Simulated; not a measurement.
# Co4Ir4As4, r2SCAN: a self-consistent calculation at fixed positions

Program: an electronic-structure code (development build), plane waves with its own PAW datasets. The cell is a known structure type with other elements put in, at an estimated volume. It was generated, and needn't be a real material.

## Input

Lengths are in Å, energies in eV and positions fractional. Keys for the starting density, mixing and convergence are left out.

```yaml
crystal:
  lattice:
    - [5.913472, 0.0, 0.0]
    - [0.0, 3.743134, 0.0]
    - [0.0, 0.0, 7.023622]
  atoms:
    - { symbol: Co, position: [0.86, 0.25, 0.06] }
    - { symbol: Co, position: [0.64, 0.75, 0.56] }
    - { symbol: Co, position: [0.36, 0.25, 0.44] }
    - { symbol: Co, position: [0.14, 0.75, 0.94] }
    - { symbol: Ir, position: [0.97, 0.25, 0.677] }
    - { symbol: Ir, position: [0.53, 0.75, 0.177] }
    - { symbol: Ir, position: [0.47, 0.25, 0.823] }
    - { symbol: Ir, position: [0.03, 0.75, 0.323] }
    - { symbol: As, position: [0.247, 0.25, 0.121] }
    - { symbol: As, position: [0.253, 0.75, 0.621] }
    - { symbol: As, position: [0.747, 0.25, 0.379] }
    - { symbol: As, position: [0.753, 0.75, 0.879] }
kpoints:
  mp_grid: { grid: [3, 5, 3], shift: [0.0, 0.5, 0.0] }
magnetization:
  spin_polarized: false
scf:
  occupations: { method: fermi_dirac }
  lower_state_search: "off"
hamiltonian:
  pseudopotentials: { kind: paw }
  xc: r2scan
basis:
  ecutwfc: 500
```

## Result

- Free energy: -87778.2703 eV per cell, -7314.8559 eV per atom (its zero depends on the PAW datasets)
- Energy extrapolated to zero smearing: -87778.1068 eV per cell
- Valence electrons: 196
- k-points at the start of the run: 12
- Spin: not polarised

Electrons near each atom are the smooth valence density's integral over a sphere (radii in Å: Co 1.39, Ir 1.40, As 1.40). The spheres may overlap, only waves up to 11 Å⁻¹ are summed, and the values aren't ionic charges.

| Atom | Electrons |
|---|---|
| Co 1 | 17.25 |
| Co 2 | 17.25 |
| Co 3 | 17.25 |
| Co 4 | 17.25 |
| Ir 5 | 16.09 |
| Ir 6 | 16.09 |
| Ir 7 | 16.09 |
| Ir 8 | 16.09 |
| As 9 | 14.78 |
| As 10 | 14.78 |
| As 11 | 14.78 |
| As 12 | 14.78 |

Long-wave Fourier components of the smooth valence density, as its integral over the cell times exp(-iG·r), in electrons:

| h k l | d, Å | Re | Im |
|---|---|---|---|
| 1 0 1 | 4.524 | 12.6 | 0.00 |
| 1 0 -1 | 4.524 | 12.6 | 0.00 |
| 0 0 2 | 3.512 | 14.1 | 0.00 |
| 0 1 1 | 3.303 | -9.75 | 0.00 |
| 0 1 -1 | 3.303 | 9.75 | 0.00 |
| 1 0 2 | 3.019 | -7.36 | 0.00 |
| 1 0 -2 | 3.019 | 7.36 | 0.00 |
| 2 0 0 | 2.957 | -12.3 | 0.00 |
| 1 1 1 | 2.884 | 4.06 | 0.00 |
| 1 1 -1 | 2.884 | 4.06 | 0.00 |
| 1 -1 1 | 2.884 | -4.06 | 0.00 |
| 1 -1 -1 | 2.884 | -4.06 | 0.00 |
| 2 0 1 | 2.725 | 4.50 | 0.00 |
| 2 0 -1 | 2.725 | -4.50 | 0.00 |

This state isn't known to be the ground state.
